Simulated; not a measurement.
# BiN2Th2, r2SCAN: a self-consistent calculation at fixed positions

Program: an electronic-structure code (development build), plane waves with its own PAW datasets. The cell matches entry 2106253 of the Crystallography Open Database, at 0.963 times its volume per atom.

## Input

Lengths are in Å, energies in eV and positions fractional. Keys for the starting density, mixing and convergence are left out.

```yaml
crystal:
  lattice:
    - [-2.01197613, 2.01197613, 6.72469078]
    - [2.01197613, -2.01197613, 6.72469078]
    - [2.01197613, 2.01197613, -6.72469078]
  atoms:
    - { symbol: Bi, position: [0.0, 0.0, 0.0] }
    - { symbol: "N", position: [0.25, 0.75, 0.5] }
    - { symbol: "N", position: [0.75, 0.25, 0.5] }
    - { symbol: Th, position: [0.344, 0.344, 0.0] }
    - { symbol: Th, position: [0.656, 0.656, 0.0] }
kpoints:
  mp_grid: { grid: [5, 5, 6], shift: [0.0, 0.0, 0.5] }
magnetization:
  spin_polarized: false
scf:
  occupations: { method: fermi_dirac }
  lower_state_search: "off"
hamiltonian:
  pseudopotentials: { kind: paw }
  xc: r2scan
basis:
  ecutwfc: 500
```

## Result

- Free energy: -39677.9056 eV per cell, -7935.5811 eV per atom (its zero depends on the PAW datasets)
- Energy extrapolated to zero smearing: -39677.8762 eV per cell
- Valence electrons: 49
- k-points at the start of the run: 45
- Spin: not polarised

Electrons near each atom are the smooth valence density's integral over a sphere (radii in Å: Bi 1.40, N 1.02, Th 1.40). The spheres may overlap, only waves up to 11 Å⁻¹ are summed, and the values aren't ionic charges.

| Atom | Electrons |
|---|---|
| Bi 1 | 13.00 |
| N 2 | 4.98 |
| N 3 | 4.98 |
| Th 4 | 8.64 |
| Th 5 | 8.64 |

Long-wave Fourier components of the smooth valence density, as its integral over the cell times exp(-iG·r), in electrons:

| h k l | d, Å | Re | Im |
|---|---|---|---|
| 1 1 -1 | 6.725 | -3.66 | 0.00 |
| 0 1 0 | 3.855 | 3.62 | 0.00 |
| 0 1 -1 | 3.855 | 3.62 | 0.00 |
| 1 0 0 | 3.855 | 3.62 | 0.00 |
| 1 0 -1 | 3.855 | 3.62 | 0.00 |
| 2 2 -2 | 3.362 | 9.88 | 0.00 |
| 1 2 -2 | 2.995 | 15.4 | 0.00 |
| 1 2 -1 | 2.995 | 15.4 | 0.00 |
| 2 1 -1 | 2.995 | 15.4 | 0.00 |
| 2 1 -2 | 2.995 | 15.4 | 0.00 |
| 0 0 1 | 2.845 | 7.54 | 0.00 |
| 1 -1 0 | 2.845 | 7.54 | 0.00 |
| 0 2 -1 | 2.620 | 10.8 | 0.00 |
| 1 1 0 | 2.620 | 10.8 | 0.00 |

This state isn't known to be the ground state.
